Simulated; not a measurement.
# Hf2Zn4, PBE: a self-consistent calculation at fixed positions

Program: an electronic-structure code (development build), plane waves with its own PAW datasets. The cell matches entry 7221109 of the Crystallography Open Database, at 0.980 times its volume per atom.

## Input

Lengths are in Å, energies in eV and positions fractional. Keys for the starting density, mixing and convergence are left out.

```yaml
crystal:
  lattice:
    - [0.0, 3.634846, 3.634846]
    - [3.634846, 0.0, 3.634846]
    - [3.634846, 3.634846, 0.0]
  atoms:
    - { symbol: Hf, position: [0.0, 0.0, 0.0] }
    - { symbol: Hf, position: [0.25, 0.25, 0.25] }
    - { symbol: Zn, position: [0.625, 0.625, 0.625] }
    - { symbol: Zn, position: [0.125, 0.625, 0.625] }
    - { symbol: Zn, position: [0.625, 0.625, 0.125] }
    - { symbol: Zn, position: [0.625, 0.125, 0.625] }
kpoints:
  mp_grid: { grid: [4, 4, 4], shift: [0.0, 0.0, 0.0] }
magnetization:
  spin_polarized: false
scf:
  occupations: { method: fermi_dirac }
  lower_state_search: "off"
hamiltonian:
  pseudopotentials: { kind: paw }
  xc: pbe
basis:
  ecutwfc: 420
```

## Result

- Free energy: -44720.1140 eV per cell, -7453.3523 eV per atom (its zero depends on the PAW datasets)
- Energy extrapolated to zero smearing: -44720.0077 eV per cell
- Valence electrons: 100
- k-points at the start of the run: 8
- Spin: not polarised

Electrons near each atom are the smooth valence density's integral over a sphere (radii in Å: Hf 1.40, Zn 1.40). The spheres may overlap, only waves up to 11 Å⁻¹ are summed, and the values aren't ionic charges.

| Atom | Electrons |
|---|---|
| Hf 1 | 23.99 |
| Hf 2 | 23.99 |
| Zn 3 | 11.63 |
| Zn 4 | 11.63 |
| Zn 5 | 11.63 |
| Zn 6 | 11.63 |

Long-wave Fourier components of the smooth valence density, as its integral over the cell times exp(-iG·r), in electrons:

| h k l | d, Å | Re | Im |
|---|---|---|---|
| 0 1 0 | 4.197 | 6.84 | -6.84 |
| 1 0 0 | 4.197 | 6.84 | -6.84 |
| 1 1 1 | 4.197 | 6.84 | 6.84 |
| 0 0 1 | 4.197 | 6.84 | -6.84 |
| 1 1 2 | 2.570 | 30.9 | 0.00 |
| 1 2 1 | 2.570 | 30.9 | 0.00 |
| 1 -1 0 | 2.570 | 30.9 | 0.00 |
| 2 1 1 | 2.570 | 30.9 | 0.00 |
| 0 1 -1 | 2.570 | 30.9 | 0.00 |
| 1 0 -1 | 2.570 | 30.9 | 0.00 |
| 0 1 2 | 2.192 | 23.1 | 23.1 |
| 0 2 1 | 2.192 | 23.1 | 23.1 |
| 1 0 2 | 2.192 | 23.1 | 23.1 |
| 1 2 2 | 2.192 | 23.1 | -23.1 |

This state isn't known to be the ground state.
